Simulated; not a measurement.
# Ge4Sr2Cd4, LDA: a self-consistent calculation at fixed positions

Program: an electronic-structure code (development build), plane waves with its own PAW datasets. The cell is a crystal's, with a point defect. It was generated, and needn't be a real material.

## Input

Lengths are in Å, energies in eV and positions fractional. Keys for the starting density, mixing and convergence are left out.

```yaml
crystal:
  lattice:
    - [4.729818, -0.000133, -0.000352]
    - [-0.000133, 4.726815, 0.001917]
    - [-0.000867, 0.00473, 11.668338]
  atoms:
    - { symbol: Ge, position: [0.227693, 0.282916, 0.376524] }
    - { symbol: Ge, position: [0.824744, 0.768843, 0.616411] }
    - { symbol: Sr, position: [0.19835, 0.310542, 0.762648] }
    - { symbol: Sr, position: [0.725273, 0.775719, 0.260889] }
    - { symbol: Cd, position: [0.23825, 0.258224, 0.096209] }
    - { symbol: Cd, position: [0.767913, 0.741449, 0.891196] }
    - { symbol: Cd, position: [0.723115, 0.274375, 0.008656] }
    - { symbol: Ge, position: [0.265317, 0.654844, 0.969247] }
    - { symbol: Ge, position: [0.747263, 0.193276, 0.491847] }
    - { symbol: Cd, position: [0.241634, 0.76815, 0.507494] }
kpoints:
  mp_grid: { grid: [4, 4, 2], shift: [0.0, 0.0, 0.0] }
magnetization:
  spin_polarized: false
scf:
  occupations: { method: fermi_dirac }
  lower_state_search: "off"
hamiltonian:
  pseudopotentials: { kind: paw }
  xc: lda
basis:
  ecutwfc: 420
```

## Result

- Free energy: -56223.1250 eV per cell, -5622.3125 eV per atom (its zero depends on the PAW datasets)
- Energy extrapolated to zero smearing: -56223.0669 eV per cell
- Valence electrons: 156
- k-points at the start of the run: 20
- Spin: not polarised

Electrons near each atom are the smooth valence density's integral over a sphere (radii in Å: Ge 1.40, Sr 1.40, Cd 1.40). The spheres may overlap, only waves up to 11 Å⁻¹ are summed, and the values aren't ionic charges.

| Atom | Electrons |
|---|---|
| Ge 1 | 12.77 |
| Ge 2 | 12.99 |
| Sr 3 | 8.00 |
| Sr 4 | 7.95 |
| Cd 5 | 18.97 |
| Cd 6 | 18.98 |
| Cd 7 | 19.00 |
| Ge 8 | 13.09 |
| Ge 9 | 12.81 |
| Cd 10 | 18.90 |

Long-wave Fourier components of the smooth valence density, as its integral over the cell times exp(-iG·r), in electrons:

| h k l | d, Å | Re | Im |
|---|---|---|---|
| 0 0 1 | 11.668 | 11.1 | 2.56 |
| 0 0 2 | 5.834 | 55.6 | 5.50 |
| 1 0 0 | 4.730 | 8.00 | -1.15 |
| 0 1 0 | 4.727 | -7.45 | -0.63 |
| 1 0 -1 | 4.384 | 10.5 | 2.42 |
| 1 0 1 | 4.383 | -24.3 | 14.3 |
| 0 1 1 | 4.382 | -42.5 | -16.7 |
| 0 1 -1 | 4.380 | 11.2 | -12.2 |
| 0 0 3 | 3.889 | 1.16 | 3.72 |
| 1 0 -2 | 3.674 | 2.88 | 1.59 |
| 0 1 2 | 3.674 | -11.9 | -8.92 |
| 1 0 2 | 3.674 | -7.89 | -3.94 |
| 0 1 -2 | 3.671 | 8.66 | 2.27 |
| 1 -1 0 | 3.344 | 11.1 | 7.43 |

This state isn't known to be the ground state.
